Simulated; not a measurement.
# Si2TbRh2, PBE +U: a self-consistent calculation at fixed positions

Program: an electronic-structure code (development build), plane waves with its own PAW datasets. The cell is strained, with displaced atoms. It was generated, and needn't be a real material.

## Input

Lengths are in Å, energies in eV and positions fractional. Keys for the starting density, mixing and convergence are left out.

```yaml
crystal:
  lattice:
    - [-0.000509, 3.959699, -0.000711]
    - [3.954365, -0.000509, -0.004783]
    - [1.982837, 1.980473, -4.894166]
  atoms:
    - { symbol: Si, position: [0.38847, 0.360491, 0.253123] }
    - { symbol: Si, position: [0.621096, 0.653575, 0.746924] }
    - { symbol: Tb, position: [0.003481, 0.990951, 0.007565], spin: 6.0 }
    - { symbol: Rh, position: [0.754004, 0.244275, 0.495734], spin: 1.0 }
    - { symbol: Rh, position: [0.254378, 0.771853, 0.490528], spin: 1.0 }
kpoints:
  mp_grid: { grid: [5, 5, 4], shift: [0.0, 0.0, 0.5] }
magnetization:
  spin_polarized: true
scf:
  occupations: { method: fermi_dirac }
hamiltonian:
  pseudopotentials: { kind: paw }
  xc: pbe
  hubbard:
    projectors: all-electron-ortho-atomic
    sites: [{ species: Tb, l: f, u_eff: 5.21 }]
basis:
  ecutwfc: 420
```

## Result

- Free energy: -24025.6495 eV per cell, -4805.1299 eV per atom (its zero depends on the PAW datasets)
- Energy extrapolated to zero smearing: -24025.6169 eV per cell
- Valence electrons: 61
- k-points at the start of the run: 50
- Spin: collinear
- Total spin moment of the cell: about 6.2 μB

Electrons near each atom are the smooth valence density's integral over a sphere (radii in Å: Si 1.40, Tb 1.40, Rh 1.40). The spheres may overlap, only waves up to 11 Å⁻¹ are summed, and the values aren't ionic charges. The spin moments are the program's own, from other spheres that don't overlap.

| Atom | Electrons | Spin moment, μB |
|---|---|---|
| Si 1 | 4.31 | -0.01 |
| Si 2 | 4.16 | 0.00 |
| Tb 3 | 16.79 | 6.05 |
| Rh 4 | 16.84 | 0.00 |
| Rh 5 | 16.84 | 0.00 |

Eigenvalues of the Hubbard occupation matrices (spin up; spin down):

- Tb 3 4f: 1.00 1.00 1.00 1.00 1.00 1.00 1.00; 0.00 0.00 0.00 0.01 0.01 0.01 1.00

Long-wave Fourier components of the smooth valence density, as its integral over the cell times exp(-iG·r), in electrons:

| h k l | d, Å | Re | Im |
|---|---|---|---|
| 0 0 1 | 4.891 | -13.1 | -1.96 |
| 1 0 1 | 3.671 | 10.5 | -0.85 |
| 1 0 0 | 3.670 | 10.6 | -0.21 |
| 0 1 1 | 3.669 | 8.72 | 0.27 |
| 0 1 0 | 3.663 | 13.3 | 0.74 |
| 1 -1 0 | 2.798 | -7.61 | -1.32 |
| 1 1 1 | 2.798 | -7.56 | 0.41 |
| 0 1 2 | 2.519 | 11.5 | -0.37 |
| 1 0 2 | 2.518 | 11.2 | -1.14 |
| 1 0 -1 | 2.517 | 11.0 | 0.20 |
| 0 1 -1 | 2.513 | 8.83 | 1.16 |
| 0 0 2 | 2.446 | 25.8 | 0.60 |
| 1 1 2 | 2.431 | 26.8 | -0.41 |
| 1 -1 -1 | 2.430 | 26.9 | -0.61 |

This state isn't known to be the ground state. An open f shell has many self-consistent states, and a run often ends in a higher one.
